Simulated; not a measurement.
# TlBr, HSE06: a self-consistent calculation at fixed positions

Program: an electronic-structure code (development build), plane waves with its own PAW datasets. The cell is strained, with displaced atoms. It was generated, and needn't be a real material.

## Input

Lengths are in Å, energies in eV and positions fractional. Keys for the starting density, mixing and convergence are left out.

```yaml
crystal:
  lattice:
    - [3.895047, -0.076536, 0.021023]
    - [-0.076536, 4.169903, -0.029583]
    - [0.021023, -0.029583, 3.980447]
  atoms:
    - { symbol: Tl, position: [0.009058, 0.046208, 0.009041] }
    - { symbol: Br, position: [0.360948, 0.527141, 0.471902] }
kpoints:
  mp_grid: { grid: [3, 3, 3], shift: [0, 0, 0] }
magnetization:
  spin_polarized: false
scf:
  occupations: { method: gaussian, width: 0.0523 }
hamiltonian:
  pseudopotentials: { kind: paw }
  xc: hse06
basis:
  ecutwfc: 420
```

## Result

The hybrid ran on the mesh above. Its free energy and density were then corrected to a 5×4×5 mesh, by adding the change that a PBE run showed between the two meshes.

- Free energy: -14234.3056 eV per cell, -7117.1528 eV per atom (its zero depends on the PAW datasets)
- Valence electrons: 20
- k-points at the start of the run: 14
- Spin: not polarised

Electrons near each atom are the smooth valence density's integral over a sphere (radii in Å: Tl 1.40, Br 1.40). The spheres may overlap, only waves up to 11 Å⁻¹ are summed, and the values aren't ionic charges.

| Atom | Electrons |
|---|---|
| Tl 1 | 11.14 |
| Br 2 | 6.08 |

Long-wave Fourier components of the smooth valence density, as its integral over the cell times exp(-iG·r), in electrons:

| h k l | d, Å | Re | Im |
|---|---|---|---|
| 0 1 0 | 4.167 | 4.20 | -1.81 |
| 0 0 1 | 3.980 | 4.51 | -1.25 |
| 1 0 0 | 3.893 | 5.96 | -3.69 |
| 1 -1 0 | 2.900 | 7.87 | 3.89 |
| 0 1 -1 | 2.899 | 9.04 | -2.46 |
| 0 1 1 | 2.858 | 8.80 | -2.19 |
| 1 0 1 | 2.797 | 7.61 | 1.47 |
| 1 1 0 | 2.792 | 7.91 | -0.54 |
| 1 0 -1 | 2.769 | 8.22 | 1.57 |
| 1 -1 1 | 2.364 | 4.58 | -0.50 |
| 1 -1 -1 | 2.325 | 3.91 | 0.36 |
| 1 1 -1 | 2.288 | 3.56 | -2.08 |
| 1 1 1 | 2.284 | 3.67 | -2.94 |
| 0 2 0 | 2.084 | 4.34 | -2.58 |

This state isn't known to be the ground state.
